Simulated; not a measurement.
# Cl4Se4Nb2I, PBE: a self-consistent calculation at fixed positions

Program: an electronic-structure code (development build), plane waves with its own PAW datasets. The cell is a crystal's, with a point defect. It was generated, and needn't be a real material.

## Input

Lengths are in Å, energies in eV and positions fractional. Keys for the starting density, mixing and convergence are left out.

```yaml
crystal:
  lattice:
    - [6.414559, 0.055694, 0.020336]
    - [-3.152767, 5.876384, -0.054374]
    - [-2.63378, 1.772224, 6.772339]
  atoms:
    - { symbol: Cl, position: [0.613449, 0.362878, 0.226365] }
    - { symbol: Cl, position: [0.434791, 0.642677, 0.773721] }
    - { symbol: Se, position: [0.923731, 0.127429, 0.674815] }
    - { symbol: Se, position: [0.063056, 0.862533, 0.319712] }
    - { symbol: Cl, position: [0.116508, 0.516203, 0.193838] }
    - { symbol: Cl, position: [0.799605, 0.477256, 0.781432] }
    - { symbol: Se, position: [0.304422, 0.039801, 0.844801] }
    - { symbol: Se, position: [0.740213, 0.949845, 0.154759] }
    - { symbol: Nb, position: [0.145843, 0.230557, 0.99095] }
    - { symbol: Nb, position: [0.849736, 0.737962, 0.004932] }
    - { symbol: I, position: [0.511526, 0.93292, 0.411674] }
kpoints:
  mp_grid: { grid: [3, 3, 3], shift: [0.0, 0.5, 0.0] }
magnetization:
  spin_polarized: false
scf:
  occupations: { method: fermi_dirac }
  lower_state_search: "off"
hamiltonian:
  pseudopotentials: { kind: paw }
  xc: pbe
basis:
  ecutwfc: 420
```

## Result

- Free energy: -42815.1171 eV per cell, -3892.2834 eV per atom (its zero depends on the PAW datasets)
- Energy extrapolated to zero smearing: -42815.0289 eV per cell
- Valence electrons: 135
- k-points at the start of the run: 14
- Spin: not polarised

Electrons near each atom are the smooth valence density's integral over a sphere (radii in Å: Cl 1.28, Se 1.40, Nb 1.40, I 1.40). The spheres may overlap, only waves up to 11 Å⁻¹ are summed, and the values aren't ionic charges.

| Atom | Electrons |
|---|---|
| Cl 1 | 6.29 |
| Cl 2 | 6.25 |
| Se 3 | 15.08 |
| Se 4 | 15.34 |
| Cl 5 | 6.24 |
| Cl 6 | 6.17 |
| Se 7 | 14.87 |
| Se 8 | 15.29 |
| Nb 9 | 11.19 |
| Nb 10 | 11.35 |
| I 11 | 15.22 |

Long-wave Fourier components of the smooth valence density, as its integral over the cell times exp(-iG·r), in electrons:

| h k l | d, Å | Re | Im |
|---|---|---|---|
| 0 0 1 | 6.794 | 18.2 | -7.51 |
| 0 1 0 | 5.718 | 40.8 | 7.34 |
| 1 0 0 | 5.547 | 14.6 | 6.13 |
| 1 -1 -1 | 5.256 | 23.6 | -13.4 |
| 1 -1 0 | 5.084 | 9.02 | 2.87 |
| 0 1 1 | 5.035 | 13.9 | -9.98 |
| 1 0 -1 | 4.833 | 0.02 | -1.42 |
| 0 1 -1 | 3.921 | -25.9 | 1.65 |
| 1 0 1 | 3.907 | 17.4 | -0.19 |
| 1 -1 -2 | 3.603 | -28.2 | 14.5 |
| 1 -1 1 | 3.440 | 16.9 | -1.77 |
| 0 0 2 | 3.397 | -17.4 | 8.70 |
| 1 1 0 | 3.381 | -7.13 | -4.72 |
| 1 -2 -1 | 3.320 | 5.77 | -5.95 |

This state isn't known to be the ground state.
